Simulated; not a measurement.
# Sm2Te6, PBE +U: a self-consistent calculation at fixed positions

Program: an electronic-structure code (development build), plane waves with its own PAW datasets. The cell is strained, with displaced atoms. It was generated, and needn't be a real material.

## Input

Lengths are in Å, energies in eV and positions fractional. Keys for the starting density, mixing and convergence are left out.

```yaml
crystal:
  lattice:
    - [4.317963, 0.042569, 0.080481]
    - [2.032903, -12.820166, 0.108556]
    - [-0.080717, 0.023134, -4.355156]
  atoms:
    - { symbol: Sm, position: [0.162747, 0.663421, 0.730091], spin: 5.0 }
    - { symbol: Sm, position: [0.830101, 0.340878, 0.228197], spin: 5.0 }
    - { symbol: Te, position: [0.305504, 0.412176, 0.741472] }
    - { symbol: Te, position: [0.705858, 0.595562, 0.240051] }
    - { symbol: Te, position: [0.441088, 0.140434, 0.238284] }
    - { symbol: Te, position: [0.562546, 0.853554, 0.754019] }
    - { symbol: Te, position: [0.057364, 0.864215, 0.25164] }
    - { symbol: Te, position: [0.918101, 0.15017, 0.759238] }
kpoints:
  mp_grid: { grid: [4, 2, 4], shift: [0.5, 0.5, 0.5] }
magnetization:
  spin_polarized: true
scf:
  occupations: { method: fermi_dirac }
hamiltonian:
  pseudopotentials: { kind: paw }
  xc: pbe
  hubbard:
    projectors: all-electron-ortho-atomic
    sites: [{ species: Sm, l: f, u_eff: 5.89 }]
basis:
  ecutwfc: 420
```

## Result

- Free energy: -58373.6603 eV per cell, -7296.7075 eV per atom (its zero depends on the PAW datasets)
- Energy extrapolated to zero smearing: -58373.5629 eV per cell
- Valence electrons: 128
- k-points at the start of the run: 16
- Spin: collinear
- Total spin moment of the cell: about 10.6 μB

Electrons near each atom are the smooth valence density's integral over a sphere (radii in Å: Sm 1.40, Te 1.40). The spheres may overlap, only waves up to 11 Å⁻¹ are summed, and the values aren't ionic charges. The spin moments are the program's own, from other spheres that don't overlap.

| Atom | Electrons | Spin moment, μB |
|---|---|---|
| Sm 1 | 13.66 | 5.37 |
| Sm 2 | 13.66 | 5.39 |
| Te 3 | 14.20 | -0.08 |
| Te 4 | 14.20 | -0.08 |
| Te 5 | 14.05 | -0.02 |
| Te 6 | 14.06 | -0.03 |
| Te 7 | 14.04 | -0.02 |
| Te 8 | 14.07 | -0.03 |

Long-wave Fourier components of the smooth valence density, as its integral over the cell times exp(-iG·r), in electrons:

| h k l | d, Å | Re | Im |
|---|---|---|---|
| 0 1 0 | 12.839 | -3.76 | 0.34 |
| 0 2 0 | 6.420 | -13.1 | 0.09 |
| 0 0 1 | 4.353 | 2.01 | 0.05 |
| 0 3 0 | 4.280 | -16.4 | 0.49 |
| 1 0 0 | 4.269 | 3.33 | 2.44 |
| 1 1 0 | 4.242 | 4.98 | 0.99 |
| 0 1 -1 | 4.136 | 6.71 | -1.56 |
| 0 1 1 | 4.108 | -4.94 | -4.03 |
| 1 -1 0 | 3.884 | -4.75 | -0.13 |
| 1 2 0 | 3.823 | -2.88 | -1.48 |
| 0 2 -1 | 3.622 | 1.49 | 2.22 |
| 0 2 1 | 3.584 | -2.33 | -2.19 |
| 1 -2 0 | 3.337 | -10.6 | -2.41 |
| 1 3 0 | 3.272 | -7.99 | 3.34 |

This state isn't known to be the ground state. An open f shell has many self-consistent states, and a run often ends in a higher one.
